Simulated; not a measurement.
# SeRb2Br6, r2SCAN: a self-consistent calculation at fixed positions

Program: an electronic-structure code (development build), plane waves with its own PAW datasets. The cell is a known structure type with other elements put in, then strained and with its atoms displaced. It was generated, and needn't be a real material.

## Input

Lengths are in Å, energies in eV and positions fractional. Keys for the starting density, mixing and convergence are left out.

```yaml
crystal:
  lattice:
    - [-0.020088, 5.149157, 5.008979]
    - [5.117931, -0.027456, 5.016348]
    - [5.125744, 5.164338, -0.03527]
  atoms:
    - { symbol: Se, position: [0.975307, 0.034088, 0.994665] }
    - { symbol: Rb, position: [0.202995, 0.253189, 0.288095] }
    - { symbol: Rb, position: [0.732072, 0.710795, 0.804697] }
    - { symbol: Br, position: [0.773934, 0.202221, 0.25316] }
    - { symbol: Br, position: [0.247795, 0.752679, 0.246075] }
    - { symbol: Br, position: [0.259196, 0.729942, 0.768291] }
    - { symbol: Br, position: [0.736958, 0.213663, 0.779906] }
    - { symbol: Br, position: [0.238328, 0.260276, 0.747625] }
    - { symbol: Br, position: [0.7828, 0.754092, 0.235271] }
kpoints:
  mp_grid: { grid: [3, 3, 3], shift: [0.0, 0.0, 0.0] }
magnetization:
  spin_polarized: false
scf:
  occupations: { method: fermi_dirac }
  lower_state_search: "off"
hamiltonian:
  pseudopotentials: { kind: paw }
  xc: r2scan
basis:
  ecutwfc: 500
```

## Result

- Free energy: -28799.1545 eV per cell, -3199.9061 eV per atom (its zero depends on the PAW datasets)
- Energy extrapolated to zero smearing: -28799.1544 eV per cell
- Valence electrons: 76
- k-points at the start of the run: 14
- Spin: not polarised

Electrons near each atom are the smooth valence density's integral over a sphere (radii in Å: Se 1.40, Rb 1.40, Br 1.40). The spheres may overlap, only waves up to 11 Å⁻¹ are summed, and the values aren't ionic charges.

| Atom | Electrons |
|---|---|
| Se 1 | 15.18 |
| Rb 2 | 7.46 |
| Rb 3 | 7.46 |
| Br 4 | 6.25 |
| Br 5 | 6.08 |
| Br 6 | 6.09 |
| Br 7 | 6.14 |
| Br 8 | 6.13 |
| Br 9 | 6.17 |

Long-wave Fourier components of the smooth valence density, as its integral over the cell times exp(-iG·r), in electrons:

| h k l | d, Å | Re | Im |
|---|---|---|---|
| 0 0 1 | 5.923 | 16.9 | 0.20 |
| 0 1 0 | 5.910 | 13.9 | -2.46 |
| 1 0 0 | 5.899 | 16.8 | 1.89 |
| 1 1 1 | 5.868 | 15.2 | -0.34 |
| 1 0 1 | 5.170 | 10.5 | 2.14 |
| 0 1 1 | 5.132 | 10.9 | -1.26 |
| 1 1 0 | 5.030 | 11.1 | -1.10 |
| 1 -1 0 | 3.647 | 13.6 | 7.88 |
| 1 1 2 | 3.638 | 14.0 | -2.36 |
| 0 1 -1 | 3.621 | 13.0 | 2.52 |
| 1 0 -1 | 3.602 | 13.0 | 8.39 |
| 2 1 1 | 3.590 | 14.1 | 3.36 |
| 1 2 1 | 3.582 | 13.9 | -1.21 |
| 1 -1 1 | 3.115 | 10.9 | 3.72 |

This state isn't known to be the ground state.
